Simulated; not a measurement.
# Si2Mo2PrC, PBE: a self-consistent calculation at fixed positions

Program: an electronic-structure code (development build), plane waves with its own PAW datasets. The cell is strained, with displaced atoms. It was generated, and needn't be a real material.

## Input

Lengths are in Å, energies in eV and positions fractional. Keys for the starting density, mixing and convergence are left out.

```yaml
crystal:
  lattice:
    - [4.143141, -0.023291, 0.034993]
    - [-0.023291, 4.189555, -0.008863]
    - [0.044919, -0.011377, 5.418496]
  atoms:
    - { symbol: Si, position: [0.481642, 0.498495, 0.262876] }
    - { symbol: Si, position: [0.461424, 0.514903, 0.735882] }
    - { symbol: Mo, position: [0.046017, 0.508345, 0.993192] }
    - { symbol: Mo, position: [0.516043, 0.995552, 0.994889] }
    - { symbol: Pr, position: [0.018737, 0.993169, 0.496951] }
    - { symbol: C, position: [0.0189, 0.974836, 0.964293] }
kpoints:
  mp_grid: { grid: [4, 4, 4], shift: [0.0, 0.0, 0.0] }
magnetization:
  spin_polarized: false
scf:
  occupations: { method: fermi_dirac }
  lower_state_search: "off"
hamiltonian:
  pseudopotentials: { kind: paw }
  xc: pbe
basis:
  ecutwfc: 420
```

## Result

- Free energy: -18370.5422 eV per cell, -3061.7570 eV per atom (its zero depends on the PAW datasets)
- Energy extrapolated to zero smearing: -18370.3358 eV per cell
- Valence electrons: 53
- k-points at the start of the run: 36
- Spin: not polarised

Electrons near each atom are the smooth valence density's integral over a sphere (radii in Å: Si 1.40, Mo 1.40, Pr 1.40, C 1.06). The spheres may overlap, only waves up to 11 Å⁻¹ are summed, and the values aren't ionic charges.

| Atom | Electrons |
|---|---|
| Si 1 | 3.75 |
| Si 2 | 3.93 |
| Mo 3 | 13.33 |
| Mo 4 | 13.13 |
| Pr 5 | 10.46 |
| C 6 | 4.05 |

Long-wave Fourier components of the smooth valence density, as its integral over the cell times exp(-iG·r), in electrons:

| h k l | d, Å | Re | Im |
|---|---|---|---|
| 0 0 1 | 5.418 | 16.1 | 1.44 |
| 0 1 0 | 4.189 | 6.91 | 1.86 |
| 1 0 0 | 4.143 | 6.54 | -4.00 |
| 0 1 -1 | 3.321 | -3.44 | 0.46 |
| 1 0 1 | 3.318 | -3.63 | -0.55 |
| 0 1 1 | 3.308 | -3.96 | 1.19 |
| 1 0 -1 | 3.265 | -4.15 | -1.69 |
| 1 -1 0 | 2.962 | -5.35 | 1.81 |
| 1 1 0 | 2.929 | -4.98 | 3.17 |
| 0 0 2 | 2.709 | 18.7 | 2.11 |
| 1 -1 1 | 2.615 | -15.7 | 2.40 |
| 1 1 1 | 2.587 | -15.2 | 2.98 |
| 1 -1 -1 | 2.583 | -15.0 | 2.69 |
| 1 1 -1 | 2.567 | -14.7 | 3.18 |

This state isn't known to be the ground state.
